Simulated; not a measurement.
# YBa2Cu4O8, PBE +U: a self-consistent calculation at fixed positions

Program: an electronic-structure code (development build), plane waves with its own PAW datasets. The cell matches entry 1000031 of the Crystallography Open Database, at 0.988 times its volume per atom.

## Input

Lengths are in Å, energies in eV and positions fractional. Keys for the starting density, mixing and convergence are left out.

```yaml
crystal:
  lattice:
    - [-3.82444268, 0.0, 0.0]
    - [0.0, -1.92745856, 13.55958234]
    - [0.0, 1.92745856, 13.55958234]
  atoms:
    - { symbol: "Y", position: [0.5, 0.5, 0.5] }
    - { symbol: Ba, position: [0.5, 0.63502, 0.63502] }
    - { symbol: Ba, position: [0.5, 0.36498, 0.36498] }
    - { symbol: Cu, position: [0.0, 0.21296, 0.21296], spin: 1.0 }
    - { symbol: Cu, position: [0.0, 0.78704, 0.78704], spin: -1.0 }
    - { symbol: Cu, position: [0.0, 0.06138, 0.06138], spin: 1.0 }
    - { symbol: Cu, position: [0.0, 0.93862, 0.93862], spin: -1.0 }
    - { symbol: O, position: [0.0, 0.14562, 0.14562] }
    - { symbol: O, position: [0.0, 0.85438, 0.85438] }
    - { symbol: O, position: [0.5, 0.05253, 0.05253] }
    - { symbol: O, position: [0.5, 0.94747, 0.94747] }
    - { symbol: O, position: [0.0, 0.55214, 0.55214] }
    - { symbol: O, position: [0.0, 0.44786, 0.44786] }
    - { symbol: O, position: [0.0, 0.71822, 0.71822] }
    - { symbol: O, position: [0.0, 0.28178, 0.28178] }
kpoints:
  mp_grid: { grid: [5, 5, 5], shift: [0.0, 0.5, 0.5] }
magnetization:
  spin_polarized: true
scf:
  occupations: { method: methfessel_paxton, width: 0.0743 }
hamiltonian:
  pseudopotentials: { kind: paw }
  xc: pbe
  hubbard:
    projectors: all-electron-ortho-atomic
    sites: [{ species: Cu, l: d, u_eff: 5.48 }]
basis:
  ecutwfc: 420
```

## Result

- Free energy: -46787.9555 eV per cell, -3119.1970 eV per atom (its zero depends on the PAW datasets)
- Energy extrapolated to zero smearing: -46787.9553 eV per cell
- Valence electrons: 155
- k-points at the start of the run: 27
- Spin: collinear
- Total spin moment of the cell: about -1.1 μB

Electrons near each atom are the smooth valence density's integral over a sphere (radii in Å: Y 1.40, Ba 1.40, Cu 1.40, O 0.95). The spheres may overlap, only waves up to 11 Å⁻¹ are summed, and the values aren't ionic charges. The spin moments are the program's own, from other spheres that don't overlap.

| Atom | Electrons | Spin moment, μB |
|---|---|---|
| Y 1 | 9.00 | 0.00 |
| Ba 2 | 7.38 | 0.00 |
| Ba 3 | 7.38 | 0.00 |
| Cu 4 | 19.49 | -0.16 |
| Cu 5 | 19.48 | -0.17 |
| Cu 6 | 19.25 | 0.07 |
| Cu 7 | 19.20 | -0.52 |
| O 8 | 5.65 | -0.01 |
| O 9 | 5.65 | -0.02 |
| O 10 | 5.68 | 0.02 |
| O 11 | 5.70 | -0.10 |
| O 12 | 5.68 | 0.02 |
| O 13 | 5.70 | -0.10 |
| O 14 | 5.64 | -0.01 |
| O 15 | 5.64 | -0.01 |

Long-wave Fourier components of the smooth valence density, as its integral over the cell times exp(-iG·r), in electrons:

| h k l | d, Å | Re | Im |
|---|---|---|---|
| 0 1 1 | 13.560 | 6.34 | 0.00 |
| 0 2 2 | 6.780 | 20.0 | -0.01 |
| 0 3 3 | 4.520 | -21.0 | 0.00 |
| 1 0 0 | 3.824 | 67.0 | 0.00 |
| 0 0 1 | 3.817 | 27.6 | -0.02 |
| 0 1 0 | 3.817 | 27.6 | -0.02 |
| 1 1 1 | 3.681 | -22.5 | -0.03 |
| 1 -1 -1 | 3.681 | -22.5 | 0.03 |
| 0 2 1 | 3.546 | -9.88 | -0.04 |
| 0 1 2 | 3.546 | -9.88 | -0.04 |
| 0 4 4 | 3.390 | -37.7 | 0.01 |
| 1 2 2 | 3.331 | 19.2 | -0.04 |
| 1 -2 -2 | 3.331 | 19.2 | 0.04 |
| 0 2 3 | 3.142 | 5.43 | -0.04 |

This state isn't known to be the ground state.
